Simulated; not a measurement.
# In2CdTe4, PBE: a self-consistent calculation at fixed positions

Program: an electronic-structure code (development build), plane waves with its own PAW datasets. The cell is a known structure type with other elements put in, then strained and with its atoms displaced. It was generated, and needn't be a real material.

## Input

Lengths are in Å, energies in eV and positions fractional. Keys for the starting density, mixing and convergence are left out.

```yaml
crystal:
  lattice:
    - [-0.006627, 6.151657, 0.062472]
    - [6.170806, -0.006627, -0.051994]
    - [3.134067, 3.010063, -6.156723]
  atoms:
    - { symbol: In, position: [0.508796, 0.513403, 0.992864] }
    - { symbol: In, position: [0.745229, 0.240803, 0.511578] }
    - { symbol: Cd, position: [0.999208, 0.992855, 0.002705] }
    - { symbol: Te, position: [0.37187, 0.36312, 0.757534] }
    - { symbol: Te, position: [0.625273, 0.11703, 0.258788] }
    - { symbol: Te, position: [0.869359, 0.868185, 0.754684] }
    - { symbol: Te, position: [0.120693, 0.626523, 0.245622] }
kpoints:
  mp_grid: { grid: [3, 4, 3], shift: [0.5, 0.0, 0.0] }
magnetization:
  spin_polarized: false
scf:
  occupations: { method: fermi_dirac }
  lower_state_search: "off"
hamiltonian:
  pseudopotentials: { kind: paw }
  xc: pbe
basis:
  ecutwfc: 420
```

## Result

- Free energy: -47370.8976 eV per cell, -6767.2711 eV per atom (its zero depends on the PAW datasets)
- Energy extrapolated to zero smearing: -47370.8976 eV per cell
- Valence electrons: 110
- k-points at the start of the run: 19
- Spin: not polarised

Electrons near each atom are the smooth valence density's integral over a sphere (radii in Å: In 1.40, Cd 1.40, Te 1.40). The spheres may overlap, only waves up to 11 Å⁻¹ are summed, and the values aren't ionic charges.

| Atom | Electrons |
|---|---|
| In 1 | 11.64 |
| In 2 | 11.67 |
| Cd 3 | 18.98 |
| Te 4 | 14.26 |
| Te 5 | 14.23 |
| Te 6 | 14.33 |
| Te 7 | 14.27 |

Long-wave Fourier components of the smooth valence density, as its integral over the cell times exp(-iG·r), in electrons:

| h k l | d, Å | Re | Im |
|---|---|---|---|
| 0 0 1 | 6.160 | 18.6 | 0.96 |
| 0 1 1 | 5.554 | 6.85 | 11.9 |
| 1 0 0 | 5.548 | 6.57 | 11.7 |
| 0 1 0 | 5.480 | 8.25 | -8.61 |
| 1 0 1 | 5.459 | 7.04 | -12.0 |
| 1 -1 0 | 4.360 | 16.1 | -0.67 |
| 1 1 1 | 4.352 | 16.0 | -1.23 |
| 1 -1 -1 | 3.604 | 32.6 | -43.6 |
| 1 1 0 | 3.559 | 29.4 | 43.3 |
| 1 1 2 | 3.550 | 32.3 | -43.6 |
| 1 -1 1 | 3.516 | 33.7 | 41.5 |
| 1 0 -1 | 3.448 | 7.57 | -7.45 |
| 0 1 2 | 3.446 | 6.32 | -7.35 |
| 0 1 -1 | 3.393 | 3.79 | 10.7 |

This state isn't known to be the ground state.
